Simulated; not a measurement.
# Ag2Ge2Ca, PBE0: a self-consistent calculation at fixed positions

Program: an electronic-structure code (development build), plane waves with its own PAW datasets. The cell is strained, with displaced atoms. It was generated, and needn't be a real material.

## Input

Lengths are in Å, energies in eV and positions fractional. Keys for the starting density, mixing and convergence are left out.

```yaml
crystal:
  lattice:
    - [0.014234, 4.16649, 0.065823]
    - [4.212399, 0.014234, -0.035526]
    - [2.158155, 2.007285, -5.168128]
  atoms:
    - { symbol: Ag, position: [0.745999, 0.213076, 0.505574] }
    - { symbol: Ag, position: [0.237425, 0.78611, 0.478749] }
    - { symbol: Ge, position: [0.368024, 0.388781, 0.247064] }
    - { symbol: Ge, position: [0.610283, 0.605923, 0.771253] }
    - { symbol: Ca, position: [0.010188, 0.002893, 0.007751] }
kpoints:
  mp_grid: { grid: [3, 3, 2], shift: [0, 0, 0] }
magnetization:
  spin_polarized: false
scf:
  occupations: { method: methfessel_paxton, width: 0.0109 }
hamiltonian:
  pseudopotentials: { kind: paw }
  xc: pbe0
basis:
  ecutwfc: 420
```

## Result

The hybrid ran on the mesh above. Its free energy and density were then corrected to a 5×5×4 mesh, by adding the change that a PBE run showed between the two meshes.

- Free energy: -25596.5635 eV per cell, -5119.3127 eV per atom (its zero depends on the PAW datasets)
- Valence electrons: 76
- k-points at the start of the run: 10
- Spin: not polarised

Electrons near each atom are the smooth valence density's integral over a sphere (radii in Å: Ag 1.40, Ge 1.40, Ca 1.40). The spheres may overlap, only waves up to 11 Å⁻¹ are summed, and the values aren't ionic charges.

| Atom | Electrons |
|---|---|
| Ag 1 | 18.49 |
| Ag 2 | 18.50 |
| Ge 3 | 13.38 |
| Ge 4 | 13.22 |
| Ca 5 | 8.46 |

Long-wave Fourier components of the smooth valence density, as its integral over the cell times exp(-iG·r), in electrons:

| h k l | d, Å | Re | Im |
|---|---|---|---|
| 0 0 1 | 5.181 | -22.9 | -2.10 |
| 0 1 1 | 3.925 | -12.7 | -0.06 |
| 1 0 0 | 3.908 | -8.40 | -1.49 |
| 0 1 0 | 3.878 | -3.64 | -0.39 |
| 1 0 1 | 3.822 | -12.9 | -1.27 |
| 1 1 1 | 2.972 | -0.14 | -2.80 |
| 1 -1 0 | 2.951 | 0.40 | -0.47 |
| 1 0 -1 | 2.701 | 17.8 | 1.36 |
| 0 1 2 | 2.694 | 18.5 | -1.64 |
| 0 1 -1 | 2.648 | 8.06 | 1.24 |
| 1 0 2 | 2.618 | 20.0 | -0.64 |
| 1 -1 -1 | 2.603 | 27.0 | 0.02 |
| 0 0 2 | 2.590 | 9.38 | 3.71 |
| 1 1 0 | 2.590 | 29.0 | 0.99 |

This state isn't known to be the ground state.
